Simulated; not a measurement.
# Bi2Ca6H4, a composed functional: a self-consistent calculation at fixed positions

Program: an electronic-structure code (development build), plane waves with its own PAW datasets. The cell is a slab in vacuum. It was generated, and needn't be a real material.

## Input

Lengths are in Å, energies in eV and positions fractional. Keys for the starting density, mixing and convergence are left out.

```yaml
crystal:
  lattice:
    - [5.220282, 0.0, 0.0]
    - [-0.111348, -7.117413, 0.0]
    - [0.0, 0.0, 23.39180124]
  atoms:
    - { symbol: Bi, position: [0.758659, 0.332273, 0.36337518] }
    - { symbol: Bi, position: [0.247571, 0.531345, 0.55144956] }
    - { symbol: Ca, position: [0.726388, 0.750627, 0.49768773] }
    - { symbol: Ca, position: [0.267708, 0.035259, 0.43358672] }
    - { symbol: Ca, position: [0.791649, 0.542466, 0.63662482] }
    - { symbol: Ca, position: [0.264056, 0.017548, 0.57787111] }
    - { symbol: Ca, position: [0.243672, 0.536914, 0.39776692] }
    - { symbol: Ca, position: [0.745869, 0.289864, 0.51821852] }
    - { symbol: H, position: [0.02391, 0.021386, 0.50690667] }
    - { symbol: H, position: [0.510666, 0.803356, 0.41158661] }
    - { symbol: H, position: [0.00917, 0.796206, 0.40742618] }
    - { symbol: H, position: [0.518769, 0.027456, 0.50320243] }
kpoints:
  mp_grid: { grid: [4, 3, 1], shift: [0.0, 0.5, 0.0] }
magnetization:
  spin_polarized: false
scf:
  occupations: { method: gaussian, width: 0.1709 }
  lower_state_search: "off"
hamiltonian:
  pseudopotentials: { kind: paw }
  xc: { exchange: { b88: 0.12, pbe: 0.88 }, correlation: pbe }
efield:
  axis: 3
  dipole_correction: true
basis:
  ecutwfc: 420
```

## Result

- Free energy: -35775.0428 eV per cell, -2981.2536 eV per atom (its zero depends on the PAW datasets)
- Energy extrapolated to zero smearing: -35775.0012 eV per cell
- Valence electrons: 94
- k-points at the start of the run: 7
- Spin: not polarised

Electrons near each atom are the smooth valence density's integral over a sphere (radii in Å: Bi 1.40, Ca 1.40, H 0.66). The spheres may overlap, only waves up to 11 Å⁻¹ are summed, and the values aren't ionic charges.

| Atom | Electrons |
|---|---|
| Bi 1 | 12.87 |
| Bi 2 | 13.00 |
| Ca 3 | 8.45 |
| Ca 4 | 8.49 |
| Ca 5 | 8.36 |
| Ca 6 | 8.40 |
| Ca 7 | 8.44 |
| Ca 8 | 8.48 |
| H 9 | 0.69 |
| H 10 | 0.65 |
| H 11 | 0.63 |
| H 12 | 0.70 |

Long-wave Fourier components of the smooth valence density, as its integral over the cell times exp(-iG·r), in electrons:

| h k l | d, Å | Re | Im |
|---|---|---|---|
| 0 0 1 | 23.392 | -79.2 | -4.44 |
| 0 0 2 | 11.696 | 43.8 | 4.31 |
| 0 0 3 | 7.797 | -8.33 | 1.53 |
| 0 1 0 | 7.117 | -18.6 | -5.72 |
| 0 1 1 | 6.809 | 4.76 | 2.74 |
| 0 1 -1 | 6.809 | 21.0 | 3.09 |
| 0 1 2 | 6.080 | 9.37 | 4.55 |
| 0 1 -2 | 6.080 | -9.58 | 1.70 |
| 0 0 4 | 5.848 | -11.1 | -10.1 |
| 0 1 3 | 5.257 | -13.3 | -11.4 |
| 0 1 -3 | 5.257 | -7.46 | -3.23 |
| 1 0 0 | 5.220 | 0.26 | 0.01 |
| 1 0 1 | 5.094 | 2.79 | 3.98 |
| 1 0 -1 | 5.094 | -1.62 | 2.17 |

This state isn't known to be the ground state.
